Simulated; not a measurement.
# In2Ge4Ce4, a composed functional: a self-consistent calculation at fixed positions

Program: an electronic-structure code (development build), plane waves with its own PAW datasets. The cell is a known structure type with other elements put in, at an estimated volume. It was generated, and needn't be a real material.

## Input

Lengths are in Å, energies in eV and positions fractional. Keys for the starting density, mixing and convergence are left out.

```yaml
crystal:
  lattice:
    - [7.677668, 0.0, 0.0]
    - [0.0, 7.677668, 0.0]
    - [0.0, 0.0, 4.430968]
  atoms:
    - { symbol: In, position: [0.0, 0.0, 0.0] }
    - { symbol: In, position: [0.5, 0.5, 0.0] }
    - { symbol: Ge, position: [0.38147, 0.88147, 0.0] }
    - { symbol: Ge, position: [0.11853, 0.38147, 0.0] }
    - { symbol: Ge, position: [0.61853, 0.11853, 0.0] }
    - { symbol: Ge, position: [0.88147, 0.61853, 0.0] }
    - { symbol: Ce, position: [0.17917, 0.67917, 0.5] }
    - { symbol: Ce, position: [0.32083, 0.17917, 0.5] }
    - { symbol: Ce, position: [0.82083, 0.32083, 0.5] }
    - { symbol: Ce, position: [0.67917, 0.82083, 0.5] }
kpoints:
  mp_grid: { grid: [3, 3, 4], shift: [0.0, 0.0, 0.0] }
magnetization:
  spin_polarized: false
scf:
  occupations: { method: methfessel_paxton, width: 0.2086 }
  lower_state_search: standard
hamiltonian:
  pseudopotentials: { kind: paw }
  xc: { exchange: r2scan, correlation: pbesol }
basis:
  ecutwfc: 500
```

## Result

- Free energy: -54880.9180 eV per cell, -5488.0918 eV per atom (its zero depends on the PAW datasets)
- Energy extrapolated to zero smearing: -54880.9419 eV per cell
- Valence electrons: 130
- k-points at the start of the run: 9
- Spin: not polarised

Electrons near each atom are the smooth valence density's integral over a sphere (radii in Å: In 1.40, Ge 1.40, Ce 1.40). The spheres may overlap, only waves up to 11 Å⁻¹ are summed, and the values aren't ionic charges.

| Atom | Electrons |
|---|---|
| In 1 | 11.43 |
| In 2 | 11.43 |
| Ge 3 | 13.02 |
| Ge 4 | 13.02 |
| Ge 5 | 13.02 |
| Ge 6 | 13.02 |
| Ce 7 | 9.28 |
| Ce 8 | 9.28 |
| Ce 9 | 9.28 |
| Ce 10 | 9.28 |

Long-wave Fourier components of the smooth valence density, as its integral over the cell times exp(-iG·r), in electrons:

| h k l | d, Å | Re | Im |
|---|---|---|---|
| 1 1 0 | 5.429 | -11.5 | 0.00 |
| 1 -1 0 | 5.429 | -11.5 | 0.00 |
| 0 0 1 | 4.431 | 36.6 | 0.00 |
| 0 2 0 | 3.839 | 5.76 | 0.00 |
| 2 0 0 | 3.839 | 5.76 | 0.00 |
| 1 2 0 | 3.434 | 12.9 | 0.00 |
| 1 -2 0 | 3.434 | -12.9 | 0.00 |
| 2 1 0 | 3.434 | -12.9 | 0.00 |
| 2 -1 0 | 3.434 | 12.9 | 0.00 |
| 1 1 1 | 3.433 | -1.62 | 0.00 |
| 1 1 -1 | 3.433 | -1.62 | 0.00 |
| 1 -1 1 | 3.433 | -1.62 | 0.00 |
| 1 -1 -1 | 3.433 | -1.62 | 0.00 |
| 0 2 1 | 2.901 | 28.2 | 0.00 |

This state isn't known to be the ground state.
